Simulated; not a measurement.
# Na2Pb4In2K4, r2SCAN: a self-consistent calculation at fixed positions

Program: an electronic-structure code (development build), plane waves with its own PAW datasets. The cell is a known structure type with other elements put in, then strained and with its atoms displaced. It was generated, and needn't be a real material.

## Input

Lengths are in Å, energies in eV and positions fractional. Keys for the starting density, mixing and convergence are left out.

```yaml
crystal:
  lattice:
    - [0.076218, 0.061328, 7.09628]
    - [7.109875, -0.118714, 0.076083]
    - [3.382807, 7.720033, -3.440984]
  atoms:
    - { symbol: Na, position: [0.245856, 0.009057, 0.991291] }
    - { symbol: Na, position: [0.743302, 0.992194, 0.010755] }
    - { symbol: Pb, position: [0.599764, 0.622889, 0.191506] }
    - { symbol: Pb, position: [0.401173, 0.380618, 0.806434] }
    - { symbol: Pb, position: [0.911262, 0.816105, 0.799012] }
    - { symbol: Pb, position: [0.093023, 0.189178, 0.20313] }
    - { symbol: In, position: [0.76794, 0.490053, 0.988067] }
    - { symbol: In, position: [0.229822, 0.505887, 0.980038] }
    - { symbol: K, position: [0.822998, 0.427356, 0.644829] }
    - { symbol: K, position: [0.18089, 0.593716, 0.343749] }
    - { symbol: K, position: [0.683512, 0.053819, 0.364837] }
    - { symbol: K, position: [0.321201, 0.934754, 0.649066] }
kpoints:
  mp_grid: { grid: [3, 3, 3], shift: [0.0, 0.5, 0.0] }
magnetization:
  spin_polarized: false
scf:
  occupations: { method: fermi_dirac }
  lower_state_search: "off"
hamiltonian:
  pseudopotentials: { kind: paw }
  xc: r2scan
basis:
  ecutwfc: 500
```

## Result

- Free energy: -68055.8717 eV per cell, -5671.3226 eV per atom (its zero depends on the PAW datasets)
- Energy extrapolated to zero smearing: -68055.7684 eV per cell
- Valence electrons: 136
- k-points at the start of the run: 14
- Spin: not polarised

Electrons near each atom are the smooth valence density's integral over a sphere (radii in Å: Na 1.40, Pb 1.40, In 1.40, K 1.40). The spheres may overlap, only waves up to 11 Å⁻¹ are summed, and the values aren't ionic charges.

| Atom | Electrons |
|---|---|
| Na 1 | 8.34 |
| Na 2 | 8.34 |
| Pb 3 | 12.12 |
| Pb 4 | 12.20 |
| Pb 5 | 12.22 |
| Pb 6 | 12.18 |
| In 7 | 11.61 |
| In 8 | 11.63 |
| K 9 | 7.85 |
| K 10 | 7.84 |
| K 11 | 7.84 |
| K 12 | 7.84 |

Long-wave Fourier components of the smooth valence density, as its integral over the cell times exp(-iG·r), in electrons:

| h k l | d, Å | Re | Im |
|---|---|---|---|
| 0 0 1 | 7.806 | 37.5 | 2.37 |
| 0 1 0 | 6.552 | -13.5 | 1.06 |
| 1 0 0 | 6.503 | 3.50 | -0.19 |
| 1 0 -1 | 6.415 | -0.10 | -0.71 |
| 0 1 1 | 6.386 | -14.5 | -2.62 |
| 1 1 0 | 5.076 | -1.89 | -0.07 |
| 1 -1 -1 | 4.966 | -5.73 | 0.25 |
| 1 1 -1 | 4.278 | 14.8 | -0.19 |
| 0 1 -1 | 4.268 | -4.75 | 1.41 |
| 1 -1 0 | 4.261 | 14.3 | 0.14 |
| 1 1 1 | 4.233 | -18.7 | -0.01 |
| 1 0 1 | 4.233 | 3.17 | -0.58 |
| 1 0 -2 | 4.160 | -4.06 | 1.55 |
| 0 1 2 | 4.132 | -1.02 | -3.85 |

This state isn't known to be the ground state.
